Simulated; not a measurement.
# Bi4S4Br4, a composed functional: a self-consistent calculation at fixed positions

Program: an electronic-structure code (development build), plane waves with its own PAW datasets. The cell is strained, with displaced atoms. It was generated, and needn't be a real material.

## Input

Lengths are in Å, energies in eV and positions fractional. Keys for the starting density, mixing and convergence are left out.

```yaml
crystal:
  lattice:
    - [8.106913, -0.16262, 0.146998]
    - [-0.196685, 9.123736, -0.38156]
    - [0.073499, -0.157738, 3.994649]
  atoms:
    - { symbol: Bi, position: [0.141272, 0.118662, 0.260002] }
    - { symbol: Bi, position: [0.86307, 0.857957, 0.795342] }
    - { symbol: Bi, position: [0.637543, 0.356121, 0.236777] }
    - { symbol: Bi, position: [0.342864, 0.656467, 0.790788] }
    - { symbol: S, position: [0.822671, 0.024144, 0.197933] }
    - { symbol: S, position: [0.202778, 0.973475, 0.756757] }
    - { symbol: S, position: [0.307331, 0.46616, 0.251762] }
    - { symbol: S, position: [0.723985, 0.543216, 0.734597] }
    - { symbol: Br, position: [0.487598, 0.820559, 0.267815] }
    - { symbol: Br, position: [0.530886, 0.16636, 0.716533] }
    - { symbol: Br, position: [0.985442, 0.687236, 0.237234] }
    - { symbol: Br, position: [0.009264, 0.304545, 0.755063] }
kpoints:
  mp_grid: { grid: [3, 2, 5], shift: [0.0, 0.5, 0.5] }
magnetization:
  spin_polarized: false
scf:
  occupations: { method: gaussian, width: 0.0227 }
  lower_state_search: "off"
hamiltonian:
  pseudopotentials: { kind: paw }
  xc: { exchange: r2scan, correlation: pbe }
basis:
  ecutwfc: 500
```

## Result

- Free energy: -64432.4545 eV per cell, -5369.3712 eV per atom (its zero depends on the PAW datasets)
- Energy extrapolated to zero smearing: -64432.4545 eV per cell
- Valence electrons: 112
- k-points at the start of the run: 15
- Spin: not polarised

Electrons near each atom are the smooth valence density's integral over a sphere (radii in Å: Bi 1.40, S 1.32, Br 1.40). The spheres may overlap, only waves up to 11 Å⁻¹ are summed, and the values aren't ionic charges.

| Atom | Electrons |
|---|---|
| Bi 1 | 12.79 |
| Bi 2 | 12.96 |
| Bi 3 | 12.60 |
| Bi 4 | 12.62 |
| S 5 | 5.69 |
| S 6 | 5.55 |
| S 7 | 5.32 |
| S 8 | 5.31 |
| Br 9 | 6.23 |
| Br 10 | 6.21 |
| Br 11 | 6.21 |
| Br 12 | 6.18 |

Long-wave Fourier components of the smooth valence density, as its integral over the cell times exp(-iG·r), in electrons:

| h k l | d, Å | Re | Im |
|---|---|---|---|
| 0 1 0 | 9.096 | 4.04 | 2.48 |
| 1 0 0 | 8.098 | 2.43 | -0.31 |
| 1 -1 0 | 6.170 | 14.5 | -2.72 |
| 1 1 0 | 5.933 | 18.0 | -0.23 |
| 0 2 0 | 4.548 | -5.07 | -0.80 |
| 2 0 0 | 4.049 | -4.36 | 0.92 |
| 1 -2 0 | 4.034 | 25.2 | 0.15 |
| 0 0 1 | 3.983 | 5.59 | -0.43 |
| 1 2 0 | 3.900 | -20.6 | -2.59 |
| 0 1 -1 | 3.761 | 17.3 | 3.87 |
| 2 -1 0 | 3.755 | 32.0 | 1.11 |
| 2 1 0 | 3.646 | -27.1 | -2.86 |
| 1 0 1 | 3.623 | 1.52 | 2.93 |
| 0 1 1 | 3.546 | -16.2 | 4.08 |

This state isn't known to be the ground state.
